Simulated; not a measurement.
# Ba2P4Zn4, PBE with spin-orbit coupling: a self-consistent calculation at fixed positions

Program: an electronic-structure code (development build), plane waves with its own PAW datasets. The cell is strained, with displaced atoms. It was generated, and needn't be a real material.

## Input

Lengths are in Å, energies in eV and positions fractional. Keys for the starting density, mixing and convergence are left out.

```yaml
crystal:
  lattice:
    - [-0.006498, 7.916606, 0.011304]
    - [3.950743, -0.003249, 0.007371]
    - [1.961617, 1.968225, -6.47895]
  atoms:
    - { symbol: Ba, position: [0.03015, 0.990894, 0.999902] }
    - { symbol: Ba, position: [0.489669, 0.013239, 0.016525] }
    - { symbol: P, position: [0.162901, 0.413044, 0.281058] }
    - { symbol: P, position: [0.667465, 0.359483, 0.283025] }
    - { symbol: P, position: [0.330192, 0.668199, 0.695606] }
    - { symbol: P, position: [0.839782, 0.606475, 0.713289] }
    - { symbol: Zn, position: [0.358051, 0.272751, 0.482979] }
    - { symbol: Zn, position: [0.900631, 0.217819, 0.465287] }
    - { symbol: Zn, position: [0.136716, 0.794462, 0.48758] }
    - { symbol: Zn, position: [0.609791, 0.673786, 0.546956] }
kpoints:
  mp_grid: { grid: [3, 5, 3], shift: [0.5, 0.0, 0.5] }
magnetization:
  noncollinear: true
  spin_orbit: true
scf:
  occupations: { method: gaussian, width: 0.1241 }
hamiltonian:
  pseudopotentials: { kind: paw_fr }
  xc: pbe
basis:
  ecutwfc: 420
```

## Result

- Free energy: -28212.9244 eV per cell, -2821.2924 eV per atom (its zero depends on the PAW datasets)
- Energy extrapolated to zero smearing: -28212.9233 eV per cell
- Valence electrons: 88
- k-points at the start of the run: 23
- Spin: spinor wavefunctions, with every site's spin moment under 0.01 μB

Electrons near each atom are the smooth valence density's integral over a sphere (radii in Å: Ba 1.40, P 1.39, Zn 1.40). The spheres may overlap, only waves up to 11 Å⁻¹ are summed, and the values aren't ionic charges.

| Atom | Electrons |
|---|---|
| Ba 1 | 7.40 |
| Ba 2 | 7.37 |
| P 3 | 4.95 |
| P 4 | 4.54 |
| P 5 | 4.84 |
| P 6 | 4.58 |
| Zn 7 | 11.64 |
| Zn 8 | 11.63 |
| Zn 9 | 11.70 |
| Zn 10 | 11.56 |

Long-wave Fourier components of the smooth valence density, as its integral over the cell times exp(-iG·r), in electrons:

| h k l | d, Å | Re | Im |
|---|---|---|---|
| 1 0 0 | 7.578 | 0.93 | -5.57 |
| 0 0 1 | 6.485 | -31.7 | -2.19 |
| 1 0 1 | 5.831 | -2.85 | -0.91 |
| 1 0 -1 | 4.345 | 1.25 | 5.29 |
| 2 0 0 | 3.789 | 5.32 | -1.63 |
| 0 1 0 | 3.783 | 0.82 | -0.69 |
| 2 0 1 | 3.783 | 4.78 | -1.55 |
| 0 1 1 | 3.775 | 0.26 | -0.92 |
| 1 -1 0 | 3.506 | 5.49 | -2.27 |
| 1 1 1 | 3.498 | -3.38 | 2.00 |
| 1 0 2 | 3.353 | 3.84 | 2.40 |
| 1 1 0 | 3.276 | 6.90 | -4.94 |
| 1 -1 -1 | 3.272 | -6.61 | -4.01 |
| 0 0 2 | 3.243 | 32.5 | 0.60 |

This state isn't known to be the ground state.
